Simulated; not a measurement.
# Na2Al2H8, r2SCAN: a self-consistent calculation at fixed positions

Program: an electronic-structure code (development build), plane waves with its own PAW datasets. The cell is strained, with displaced atoms. It was generated, and needn't be a real material.

## Input

Lengths are in Å, energies in eV and positions fractional. Keys for the starting density, mixing and convergence are left out.

```yaml
crystal:
  lattice:
    - [-0.001238, 4.827897, 0.001234]
    - [4.821917, -0.001238, -0.050718]
    - [2.465782, 2.411981, -5.295669]
  atoms:
    - { symbol: Na, position: [0.368322, 0.137591, 0.751953] }
    - { symbol: Na, position: [0.616026, 0.875227, 0.248677] }
    - { symbol: Al, position: [0.878914, 0.640175, 0.735294] }
    - { symbol: Al, position: [0.128667, 0.390545, 0.248652] }
    - { symbol: H, position: [0.631697, 0.302151, 0.922321] }
    - { symbol: H, position: [0.810512, 0.451734, 0.410918] }
    - { symbol: H, position: [0.941857, 0.79511, 0.922541] }
    - { symbol: H, position: [0.285884, 0.130655, 0.420407] }
    - { symbol: H, position: [0.368395, 0.697072, 0.082907] }
    - { symbol: H, position: [0.197037, 0.565217, 0.580524] }
    - { symbol: H, position: [0.053606, 0.222199, 0.083675] }
    - { symbol: H, position: [0.724806, 0.862376, 0.584485] }
kpoints:
  mp_grid: { grid: [4, 4, 4], shift: [0.0, 0.0, 0.5] }
magnetization:
  spin_polarized: true
scf:
  occupations: { method: cold, width: 0.0159 }
hamiltonian:
  pseudopotentials: { kind: paw }
  xc: r2scan
basis:
  ecutwfc: 500
```

## Result

- Free energy: -4187.7886 eV per cell, -348.9824 eV per atom (its zero depends on the PAW datasets)
- Energy extrapolated to zero smearing: -4187.7886 eV per cell
- Valence electrons: 32
- k-points at the start of the run: 32
- Spin: collinear, with every site's spin moment under 0.01 μB

Electrons near each atom are the smooth valence density's integral over a sphere (radii in Å: Na 1.40, Al 1.40, H 0.66). The spheres may overlap, only waves up to 11 Å⁻¹ are summed, and the values aren't ionic charges.

| Atom | Electrons |
|---|---|
| Na 1 | 8.30 |
| Na 2 | 8.31 |
| Al 3 | 2.46 |
| Al 4 | 2.47 |
| H 5 | 0.70 |
| H 6 | 0.73 |
| H 7 | 0.69 |
| H 8 | 0.70 |
| H 9 | 0.74 |
| H 10 | 0.73 |
| H 11 | 0.70 |
| H 12 | 0.75 |

Long-wave Fourier components of the smooth valence density, as the integral over the cell of the density times exp(-iG·r), in electrons:

| h k l | d, Å | Re | Im |
|---|---|---|---|
| 0 0 1 | 5.270 | 0.09 | -0.09 |
| 0 1 1 | 4.420 | 8.61 | -0.41 |
| 1 0 0 | 4.390 | -8.08 | -0.54 |
| 1 0 1 | 4.388 | 7.73 | 0.50 |
| 0 1 0 | 4.350 | 7.72 | -0.16 |
| 1 -1 0 | 3.412 | 0.48 | 0.02 |
| 1 1 1 | 3.411 | -0.70 | 0.05 |
| 1 -1 -1 | 2.884 | -13.7 | -1.22 |
| 1 1 2 | 2.882 | 14.0 | 0.14 |
| 0 1 2 | 2.868 | -6.91 | 0.45 |
| 1 -1 1 | 2.845 | 13.9 | 1.42 |
| 1 1 0 | 2.845 | -13.8 | -0.01 |
| 1 0 -1 | 2.841 | -7.79 | -0.44 |
| 1 0 2 | 2.840 | 7.93 | 0.33 |

This state isn't known to be the ground state.
